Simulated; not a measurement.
# Au5In5, r2SCAN: a self-consistent calculation at fixed positions

Program: an electronic-structure code (development build), plane waves with its own PAW datasets. The cell is a slab in vacuum. It was generated, and needn't be a real material.

## Input

Lengths are in Å, energies in eV and positions fractional. Keys for the starting density, mixing and convergence are left out.

```yaml
crystal:
  lattice:
    - [3.537072, 0.0, 0.0]
    - [0.030037, 3.534504, 0.0]
    - [0.0, 0.0, 27.776225]
  atoms:
    - { symbol: Au, position: [0.046924, 0.022597, 0.099723] }
    - { symbol: Au, position: [0.935195, 0.015885, 0.220972] }
    - { symbol: Au, position: [0.893348, 0.029227, 0.344986] }
    - { symbol: Au, position: [0.914903, 0.011907, 0.468954] }
    - { symbol: Au, position: [0.793691, 0.926538, 0.594045] }
    - { symbol: In, position: [0.4941, 0.473566, 0.028971] }
    - { symbol: In, position: [0.507598, 0.508513, 0.157617] }
    - { symbol: In, position: [0.431076, 0.495328, 0.279664] }
    - { symbol: In, position: [0.388209, 0.578795, 0.410708] }
    - { symbol: In, position: [0.35481, 0.478321, 0.533105] }
kpoints:
  mp_grid: { grid: [5, 5, 1], shift: [0.5, 0.5, 0.0] }
magnetization:
  spin_polarized: false
scf:
  occupations: { method: cold, width: 0.0195 }
  lower_state_search: "off"
hamiltonian:
  pseudopotentials: { kind: paw }
  xc: r2scan
basis:
  ecutwfc: 500
```

## Result

- Free energy: -93876.3064 eV per cell, -9387.6306 eV per atom (its zero depends on the PAW datasets)
- Energy extrapolated to zero smearing: -93876.3061 eV per cell
- Valence electrons: 160
- k-points at the start of the run: 13
- Spin: not polarised

Electrons near each atom are the smooth valence density's integral over a sphere (radii in Å: Au 1.40, In 1.40). The spheres may overlap, only waves up to 11 Å⁻¹ are summed, and the values aren't ionic charges.

| Atom | Electrons |
|---|---|
| Au 1 | 17.81 |
| Au 2 | 17.84 |
| Au 3 | 17.79 |
| Au 4 | 17.86 |
| Au 5 | 17.71 |
| In 6 | 11.28 |
| In 7 | 11.38 |
| In 8 | 11.37 |
| In 9 | 11.38 |
| In 10 | 11.33 |

Long-wave Fourier components of the smooth valence density, as its integral over the cell times exp(-iG·r), in electrons:

| h k l | d, Å | Re | Im |
|---|---|---|---|
| 0 0 1 | 27.776 | -32.3 | -68.4 |
| 0 0 2 | 13.888 | 17.8 | -22.3 |
| 0 0 3 | 9.259 | -12.3 | -1.05 |
| 0 0 4 | 6.944 | -3.89 | -17.1 |
| 0 0 5 | 5.555 | 6.13 | -3.25 |
| 0 0 6 | 4.629 | -10.7 | 0.64 |
| 0 0 7 | 3.968 | -1.20 | -11.9 |
| 1 0 0 | 3.537 | 13.9 | 13.5 |
| 0 1 0 | 3.534 | 23.3 | 1.00 |
| 1 0 1 | 3.509 | -9.34 | -21.9 |
| 1 0 -1 | 3.509 | -7.69 | -2.60 |
| 0 1 1 | 3.506 | -19.5 | -16.0 |
| 0 1 -1 | 3.506 | -8.23 | 0.50 |
| 0 0 8 | 3.472 | 4.85 | 23.3 |

This state isn't known to be the ground state.
